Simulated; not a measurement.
# Tl2Fe2, a composed functional: a self-consistent calculation at fixed positions

Program: an electronic-structure code (development build), plane waves with its own PAW datasets. The cell is a known structure type with other elements put in, at an estimated volume. It was generated, and needn't be a real material.

## Input

Lengths are in Å, energies in eV and positions fractional. Keys for the starting density, mixing and convergence are left out.

```yaml
crystal:
  lattice:
    - [0.0, 3.460693, 3.460693]
    - [3.460693, 0.0, 3.460693]
    - [3.460693, 3.460693, 0.0]
  atoms:
    - { symbol: Tl, position: [0.5, 0.5, 0.5] }
    - { symbol: Tl, position: [0.75, 0.75, 0.75] }
    - { symbol: Fe, position: [0.0, 0.0, 0.0], spin: 4.0 }
    - { symbol: Fe, position: [0.25, 0.25, 0.25], spin: 4.0 }
kpoints:
  mp_grid: { grid: [3, 3, 3], shift: [0, 0, 0] }
magnetization:
  spin_polarized: true
scf:
  occupations: { method: fermi_dirac }
hamiltonian:
  pseudopotentials: { kind: paw }
  xc:
    exchange: pbe
    correlation: pbe
    exx: { coeff: 0.342, omega: 0.177 }
basis:
  ecutwfc: 420
```

## Result

The hybrid ran on the mesh above. Its free energy and density were then corrected to a 5×5×5 mesh, by adding the change that a PBE run showed between the two meshes.

- Free energy: -31853.4628 eV per cell, -7963.3657 eV per atom (its zero depends on the PAW datasets)
- Valence electrons: 58
- Spin: collinear
- Total spin moment of the cell: about 6.9 μB

Electrons near each atom are the smooth valence density's integral over a sphere (radii in Å: Tl 1.40, Fe 1.40). The spheres may overlap, only waves up to 11 Å⁻¹ are summed, and the values aren't ionic charges. The spin moments are the program's own, from other spheres that don't overlap.

| Atom | Electrons | Spin moment, μB |
|---|---|---|
| Tl 1 | 11.40 | 0.00 |
| Tl 2 | 11.40 | 0.00 |
| Fe 3 | 14.98 | 3.57 |
| Fe 4 | 14.98 | 3.57 |

Long-wave Fourier components of the smooth valence density, as its integral over the cell times exp(-iG·r), in electrons:

| h k l | d, Å | Re | Im |
|---|---|---|---|
| 0 1 0 | 3.996 | 4.05 | -4.05 |
| 1 0 0 | 3.996 | 4.07 | -4.07 |
| 0 0 1 | 3.996 | 4.05 | -4.05 |
| 1 1 1 | 3.996 | 4.07 | 4.07 |
| 0 1 1 | 3.461 | 0.00 | 0.05 |
| 0 1 -1 | 2.447 | 30.5 | 0.00 |
| 1 0 -1 | 2.447 | 30.6 | 0.00 |
| 1 2 1 | 2.447 | 30.6 | 0.00 |
| 1 -1 0 | 2.447 | 30.6 | 0.00 |
| 2 1 1 | 2.447 | 30.5 | 0.00 |
| 1 1 2 | 2.447 | 30.6 | 0.00 |
| 1 2 0 | 2.087 | 4.61 | 4.61 |
| 1 -1 1 | 2.087 | 4.61 | -4.61 |
| 1 -1 -1 | 2.087 | 4.67 | 4.67 |

This state isn't known to be the ground state.
